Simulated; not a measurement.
# Br2H2Hf2, PBE: a self-consistent calculation at fixed positions

Program: an electronic-structure code (development build), plane waves with its own PAW datasets. The cell is a known structure type with other elements put in, then strained and with its atoms displaced. It was generated, and needn't be a real material.

## Input

Lengths are in Å, energies in eV and positions fractional. Keys for the starting density, mixing and convergence are left out.

```yaml
crystal:
  lattice:
    - [4.132583, 0.026812, 0.022321]
    - [0.023193, 3.57728, -0.041807]
    - [0.04687, -0.101485, 8.680467]
  atoms:
    - { symbol: Br, position: [0.241663, 0.273334, 0.33145] }
    - { symbol: Br, position: [0.767231, 0.730923, 0.657155] }
    - { symbol: H, position: [0.24933, 0.233151, 0.959403] }
    - { symbol: H, position: [0.735229, 0.753371, 0.042632] }
    - { symbol: Hf, position: [0.250749, 0.720823, 0.106436] }
    - { symbol: Hf, position: [0.765224, 0.272132, 0.896377] }
kpoints:
  mp_grid: { grid: [4, 5, 2], shift: [0.0, 0.5, 0.5] }
magnetization:
  spin_polarized: false
scf:
  occupations: { method: gaussian, width: 0.0323 }
  lower_state_search: "off"
hamiltonian:
  pseudopotentials: { kind: paw }
  xc: pbe
basis:
  ecutwfc: 420
```

## Result

- Free energy: -37044.0866 eV per cell, -6174.0144 eV per atom (its zero depends on the PAW datasets)
- Energy extrapolated to zero smearing: -37044.0847 eV per cell
- Valence electrons: 68
- k-points at the start of the run: 20
- Spin: not polarised

Electrons near each atom are the smooth valence density's integral over a sphere (radii in Å: Br 1.40, H 0.66, Hf 1.40). The spheres may overlap, only waves up to 11 Å⁻¹ are summed, and the values aren't ionic charges.

| Atom | Electrons |
|---|---|
| Br 1 | 6.16 |
| Br 2 | 6.11 |
| H 3 | 0.67 |
| H 4 | 0.68 |
| Hf 5 | 23.95 |
| Hf 6 | 23.88 |

Long-wave Fourier components of the smooth valence density, as its integral over the cell times exp(-iG·r), in electrons:

| h k l | d, Å | Re | Im |
|---|---|---|---|
| 0 0 1 | 8.678 | 34.0 | -0.58 |
| 0 0 2 | 4.339 | 7.84 | -0.55 |
| 1 0 0 | 4.132 | 2.50 | -0.13 |
| 1 0 1 | 3.747 | -29.3 | 1.29 |
| 1 0 -1 | 3.715 | 31.2 | -1.50 |
| 0 1 0 | 3.576 | -7.16 | -0.10 |
| 0 1 -1 | 3.334 | -20.9 | -1.16 |
| 0 1 1 | 3.280 | 12.5 | 0.15 |
| 1 0 2 | 3.009 | -27.7 | 2.51 |
| 1 0 -2 | 2.976 | 27.9 | -0.64 |
| 0 0 3 | 2.893 | -7.01 | 0.92 |
| 0 1 -2 | 2.792 | -37.3 | -1.00 |
| 0 1 2 | 2.728 | 34.6 | 0.41 |
| 1 1 0 | 2.722 | 26.0 | -0.81 |

This state isn't known to be the ground state.
